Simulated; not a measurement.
# EuKS2, PBE: a self-consistent calculation at fixed positions

Program: an electronic-structure code (development build), plane waves with its own PAW datasets. The cell matches entry 2105800 of the Crystallography Open Database, at 0.973 times its volume per atom.

## Input

Lengths are in Å, energies in eV and positions fractional. Keys for the starting density, mixing and convergence are left out.

```yaml
crystal:
  lattice:
    - [4.060326, 0.0, 0.0]
    - [-2.030163, 3.516346, 0.0]
    - [-2.030163, 1.172115, 7.206684]
  atoms:
    - { symbol: Eu, position: [0.5, 0.5, 0.5] }
    - { symbol: K, position: [0.0, 0.0, 0.0] }
    - { symbol: S, position: [0.23536, 0.76464, 0.70608] }
    - { symbol: S, position: [0.76464, 0.23536, 0.29392] }
kpoints:
  mp_grid: { grid: [5, 5, 3], shift: [0.0, 0.0, 0.0] }
magnetization:
  spin_polarized: false
scf:
  occupations: { method: fermi_dirac }
  lower_state_search: "off"
hamiltonian:
  pseudopotentials: { kind: paw }
  xc: pbe
basis:
  ecutwfc: 420
```

## Result

- Free energy: -12108.9016 eV per cell, -3027.2254 eV per atom (its zero depends on the PAW datasets)
- Energy extrapolated to zero smearing: -12108.4971 eV per cell
- Valence electrons: 38
- k-points at the start of the run: 24
- Spin: not polarised

Electrons near each atom are the smooth valence density's integral over a sphere (radii in Å: Eu 1.40, K 1.40, S 1.32). The spheres may overlap, only waves up to 11 Å⁻¹ are summed, and the values aren't ionic charges.

| Atom | Electrons |
|---|---|
| Eu 1 | 14.74 |
| K 2 | 7.87 |
| S 3 | 5.38 |
| S 4 | 5.38 |

Long-wave Fourier components of the smooth valence density, as its integral over the cell times exp(-iG·r), in electrons:

| h k l | d, Å | Re | Im |
|---|---|---|---|
| 0 0 1 | 7.207 | -10.0 | 0.00 |
| 0 0 2 | 3.603 | 10.9 | 0.00 |
| 1 0 0 | 3.471 | -4.43 | 0.00 |
| 1 -1 -1 | 3.471 | -4.43 | 0.00 |
| 0 1 0 | 3.471 | -4.43 | 0.00 |
| 0 1 1 | 3.344 | 9.76 | 0.00 |
| 1 0 -1 | 3.344 | 9.76 | 0.00 |
| 1 -1 0 | 3.344 | 9.76 | 0.00 |
| 0 1 -1 | 2.947 | 19.3 | 0.00 |
| 1 0 1 | 2.947 | 19.3 | 0.00 |
| 1 -1 -2 | 2.947 | 19.3 | 0.00 |
| 0 1 2 | 2.728 | -2.18 | 0.00 |
| 1 0 -2 | 2.728 | -2.18 | 0.00 |
| 1 -1 1 | 2.728 | -2.18 | 0.00 |

This state isn't known to be the ground state.
